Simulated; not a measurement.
# ZnNiCu2, HSE06: a self-consistent calculation at fixed positions

Program: an electronic-structure code (development build), plane waves with its own PAW datasets. The cell matches entry 2310325 of the Crystallography Open Database, at 1.040 times its volume per atom.

## Input

Lengths are in Å, energies in eV and positions fractional. Keys for the starting density, mixing and convergence are left out.

```yaml
crystal:
  lattice:
    - [3.68283234, 0.0, 0.0]
    - [0.0, 3.68283234, 0.0]
    - [0.0, 0.0, 3.68283234]
  atoms:
    - { symbol: Zn, position: [0.5, 0.5, 0.0], spin: 0.0 }
    - { symbol: Ni, position: [0.0, 0.0, 0.0], spin: 2.0 }
    - { symbol: Cu, position: [0.0, 0.5, 0.5], spin: 1.0 }
    - { symbol: Cu, position: [0.5, 0.0, 0.5], spin: 1.0 }
kpoints:
  mp_grid: { grid: [5, 5, 5], shift: [0, 0, 0] }
magnetization:
  spin_polarized: true
scf:
  occupations: { method: fermi_dirac }
hamiltonian:
  pseudopotentials: { kind: paw }
  xc: hse06
basis:
  ecutwfc: 420
```

## Result

- Free energy: -22405.2937 eV per cell, -5601.3234 eV per atom (its zero depends on the PAW datasets)
- Energy extrapolated to zero smearing: -22405.2759 eV per cell
- Valence electrons: 68
- k-points at the start of the run: 18
- Spin: collinear, with every site's spin moment under 0.01 μB

Electrons near each atom are the smooth valence density's integral over a sphere (radii in Å: Zn 1.40, Ni 1.38, Cu 1.40). The spheres may overlap, only waves up to 11 Å⁻¹ are summed, and the values aren't ionic charges.

| Atom | Electrons |
|---|---|
| Zn 1 | 11.48 |
| Ni 2 | 17.71 |
| Cu 3 | 18.73 |
| Cu 4 | 18.73 |

Long-wave Fourier components of the smooth valence density, as its integral over the cell times exp(-iG·r), in electrons:

| h k l | d, Å | Re | Im |
|---|---|---|---|
| 0 0 1 | 3.683 | -7.41 | 0.00 |
| 0 1 0 | 3.683 | 5.60 | 0.00 |
| 1 0 0 | 3.683 | 5.60 | 0.00 |
| 0 1 1 | 2.604 | 4.91 | 0.00 |
| 0 1 -1 | 2.604 | 4.91 | 0.00 |
| 1 0 1 | 2.604 | 4.91 | 0.00 |
| 1 0 -1 | 2.604 | 4.91 | 0.00 |
| 1 1 0 | 2.604 | -6.79 | 0.00 |
| 1 -1 0 | 2.604 | -6.79 | 0.00 |
| 1 1 1 | 2.126 | 41.7 | 0.00 |
| 1 1 -1 | 2.126 | 41.7 | 0.00 |
| 1 -1 1 | 2.126 | 41.7 | 0.00 |
| 1 -1 -1 | 2.126 | 41.7 | 0.00 |
| 0 0 2 | 1.841 | 37.2 | 0.00 |

This state isn't known to be the ground state.
